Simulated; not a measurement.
# Pd3Hf, r2SCAN: a self-consistent calculation at fixed positions

Program: an electronic-structure code (development build), plane waves with its own PAW datasets. The cell is a known structure type with other elements put in, at an estimated volume. It was generated, and needn't be a real material.

## Input

Lengths are in Å, energies in eV and positions fractional. Keys for the starting density, mixing and convergence are left out.

```yaml
crystal:
  lattice:
    - [3.90361633, 0.0, 0.0]
    - [0.0, 3.90361633, 0.0]
    - [0.0, 0.0, 3.90361633]
  atoms:
    - { symbol: Pd, position: [0.0, 0.5, 0.5] }
    - { symbol: Pd, position: [0.5, 0.0, 0.5] }
    - { symbol: Pd, position: [0.5, 0.5, 0.0] }
    - { symbol: Hf, position: [0.0, 0.0, 0.0] }
kpoints:
  mp_grid: { grid: [5, 5, 5], shift: [0.5, 0.5, 0.5] }
magnetization:
  spin_polarized: false
scf:
  occupations: { method: fermi_dirac, width: 0.0522 }
  lower_state_search: "off"
hamiltonian:
  pseudopotentials: { kind: paw }
  xc: r2scan
basis:
  ecutwfc: 500
```

## Result

- Free energy: -36693.6457 eV per cell, -9173.4114 eV per atom (its zero depends on the PAW datasets)
- Energy extrapolated to zero smearing: -36693.6378 eV per cell
- Valence electrons: 80
- k-points at the start of the run: 10
- Spin: not polarised

Electrons near each atom are the smooth valence density's integral over a sphere (radii in Å: Pd 1.40, Hf 1.40). The spheres may overlap, only waves up to 11 Å⁻¹ are summed, and the values aren't ionic charges.

| Atom | Electrons |
|---|---|
| Pd 1 | 17.63 |
| Pd 2 | 17.63 |
| Pd 3 | 17.63 |
| Hf 4 | 24.11 |

Long-wave Fourier components of the smooth valence density, as the integral over the cell of the density times exp(-iG·r), in electrons:

| h k l | d, Å | Re | Im |
|---|---|---|---|
| 0 0 1 | 3.904 | 6.22 | 0.00 |
| 0 1 0 | 3.904 | 6.22 | 0.00 |
| 1 0 0 | 3.904 | 6.22 | 0.00 |
| 0 1 1 | 2.760 | 5.51 | 0.00 |
| 0 1 -1 | 2.760 | 5.51 | 0.00 |
| 1 0 1 | 2.760 | 5.51 | 0.00 |
| 1 0 -1 | 2.760 | 5.51 | 0.00 |
| 1 1 0 | 2.760 | 5.51 | 0.00 |
| 1 -1 0 | 2.760 | 5.51 | 0.00 |
| 1 1 1 | 2.254 | 39.9 | 0.00 |
| 1 1 -1 | 2.254 | 39.9 | 0.00 |
| 1 -1 1 | 2.254 | 39.9 | 0.00 |
| 1 -1 -1 | 2.254 | 39.9 | 0.00 |
| 0 0 2 | 1.952 | 33.1 | 0.00 |

This state isn't known to be the ground state.
